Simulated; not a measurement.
# C6K4B2Be2, r2SCAN: a self-consistent calculation at fixed positions

Program: an electronic-structure code (development build), plane waves with its own PAW datasets. The cell is a known structure type with other elements put in, at an estimated volume. It was generated, and needn't be a real material.

## Input

Lengths are in Å, energies in eV and positions fractional. Keys for the starting density, mixing and convergence are left out.

```yaml
crystal:
  lattice:
    - [4.305721, 2.988596, 0.0]
    - [4.305721, -2.988596, 0.0]
    - [1.573148, 0.0, -7.055199]
  atoms:
    - { symbol: C, position: [0.9067, 0.5765, 0.9137] }
    - { symbol: C, position: [0.4235, 0.0933, 0.0863] }
    - { symbol: K, position: [0.0, 0.0, 0.0] }
    - { symbol: B, position: [0.4888, 0.2146, 0.2167] }
    - { symbol: B, position: [0.7854, 0.5112, 0.7833] }
    - { symbol: Be, position: [0.5423, 0.7355, 0.0305] }
    - { symbol: Be, position: [0.2645, 0.4577, 0.9695] }
    - { symbol: K, position: [0.4933, 0.1593, 0.6755] }
    - { symbol: K, position: [0.8407, 0.5067, 0.3245] }
    - { symbol: C, position: [0.5051, 0.6299, 0.7868] }
    - { symbol: C, position: [0.3701, 0.4949, 0.2132] }
    - { symbol: C, position: [0.6768, 0.0606, 0.3337] }
    - { symbol: C, position: [0.9394, 0.3232, 0.6663] }
    - { symbol: K, position: [0.1646, 0.8354, 0.5] }
kpoints:
  mp_grid: { grid: [4, 4, 3], shift: [0.5, 0.5, 0.0] }
magnetization:
  spin_polarized: false
scf:
  occupations: { method: fermi_dirac }
  lower_state_search: "off"
hamiltonian:
  pseudopotentials: { kind: paw }
  xc: r2scan
basis:
  ecutwfc: 500
```

## Result

- Free energy: -8161.6156 eV per cell, -582.9725 eV per atom (its zero depends on the PAW datasets)
- Energy extrapolated to zero smearing: -8161.5002 eV per cell
- Valence electrons: 70
- k-points at the start of the run: 16
- Spin: not polarised

Electrons near each atom are the smooth valence density's integral over a sphere (radii in Å: C 1.06, K 1.40, B 1.15, Be 1.31). The spheres may overlap, only waves up to 11 Å⁻¹ are summed, and the values aren't ionic charges.

| Atom | Electrons |
|---|---|
| C 1 | 3.99 |
| C 2 | 3.99 |
| K 3 | 8.06 |
| B 4 | 5.00 |
| B 5 | 5.00 |
| Be 6 | 2.48 |
| Be 7 | 2.48 |
| K 8 | 8.01 |
| K 9 | 8.01 |
| C 10 | 3.94 |
| C 11 | 3.94 |
| C 12 | 3.83 |
| C 13 | 3.83 |
| K 14 | 7.93 |

Long-wave Fourier components of the smooth valence density, as its integral over the cell times exp(-iG·r), in electrons:

| h k l | d, Å | Re | Im |
|---|---|---|---|
| 0 0 1 | 7.055 | 1.47 | 0.00 |
| 0 1 0 | 4.871 | 0.17 | -2.79 |
| 1 0 0 | 4.871 | 0.17 | 2.79 |
| 0 1 1 | 4.268 | 1.66 | 0.17 |
| 1 0 1 | 4.268 | 1.66 | -0.17 |
| 1 1 0 | 4.202 | 1.42 | 0.00 |
| 1 1 1 | 4.015 | 2.88 | 0.00 |
| 0 1 -1 | 3.791 | 0.24 | -1.42 |
| 1 0 -1 | 3.791 | 0.24 | 1.42 |
| 0 0 2 | 3.528 | -2.06 | 0.00 |
| 1 1 -1 | 3.308 | -4.50 | 0.00 |
| 1 1 2 | 3.048 | 14.2 | 0.00 |
| 0 1 2 | 3.045 | 4.66 | 0.50 |
| 1 0 2 | 3.045 | 4.66 | -0.50 |

This state isn't known to be the ground state.
